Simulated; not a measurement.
# LaO, a composed functional: a self-consistent calculation at fixed positions

Program: an electronic-structure code (development build), plane waves with its own PAW datasets. The system is an isolated atom, molecule or cluster in a periodic box.

## Input

Lengths are in Å, energies in eV and positions fractional. Keys for the starting density, mixing and convergence are left out.

```yaml
crystal:
  lattice:
    - [13.230345, 0.0, 0.0]
    - [0.0, 11.534994, 0.0]
    - [0.0, 0.0, 12.196513]
  atoms:
    - { symbol: La, position: [0.514769, 0.155541, 0.603638] }
    - { symbol: O, position: [0.372048, 0.408582, 0.586444] }
kpoints:
  mp_grid: { grid: [1, 1, 1], shift: [0.0, 0.0, 0.0] }
magnetization:
  spin_polarized: false
scf:
  occupations: { method: fermi_dirac, width: 0.0323 }
  lower_state_search: "off"
hamiltonian:
  pseudopotentials: { kind: paw }
  xc: { exchange: { slater: 0.11, pbe: 0.89 }, correlation: pbe }
basis:
  ecutwfc: 420
```

## Result

- Free energy: -6780.3055 eV per cell, -3390.1527 eV per atom (its zero depends on the PAW datasets)
- Energy extrapolated to zero smearing: -6780.2434 eV per cell
- Valence electrons: 17
- k-points at the start of the run: 1
- Spin: not polarised

Electrons near each atom are the smooth valence density's integral over a sphere (radii in Å: La 1.40, O 0.95). The spheres may overlap, only waves up to 11 Å⁻¹ are summed, and the values aren't ionic charges.

| Atom | Electrons |
|---|---|
| La 1 | 8.04 |
| O 2 | 5.20 |

Long-wave Fourier components of the smooth valence density, as its integral over the cell times exp(-iG·r), in electrons:

| h k l | d, Å | Re | Im |
|---|---|---|---|
| 1 0 0 | 13.230 | -14.2 | -3.74 |
| 0 0 1 | 12.197 | -13.2 | 9.16 |
| 0 1 0 | 11.535 | -0.05 | -11.4 |
| 1 0 1 | 8.967 | 12.7 | -4.53 |
| 1 0 -1 | 8.967 | 9.08 | 10.9 |
| 1 1 0 | 8.694 | -3.10 | 14.1 |
| 1 -1 0 | 8.694 | 0.41 | -5.54 |
| 0 1 1 | 8.381 | 6.78 | 9.10 |
| 0 1 -1 | 8.381 | -5.71 | 8.49 |
| 1 1 1 | 7.080 | -5.38 | -12.8 |
| 1 1 -1 | 7.080 | 9.78 | -9.17 |
| 1 -1 1 | 7.080 | 2.38 | 3.85 |
| 1 -1 -1 | 7.080 | -4.10 | 4.16 |
| 2 0 0 | 6.615 | 7.85 | 4.51 |

This state isn't known to be the ground state.
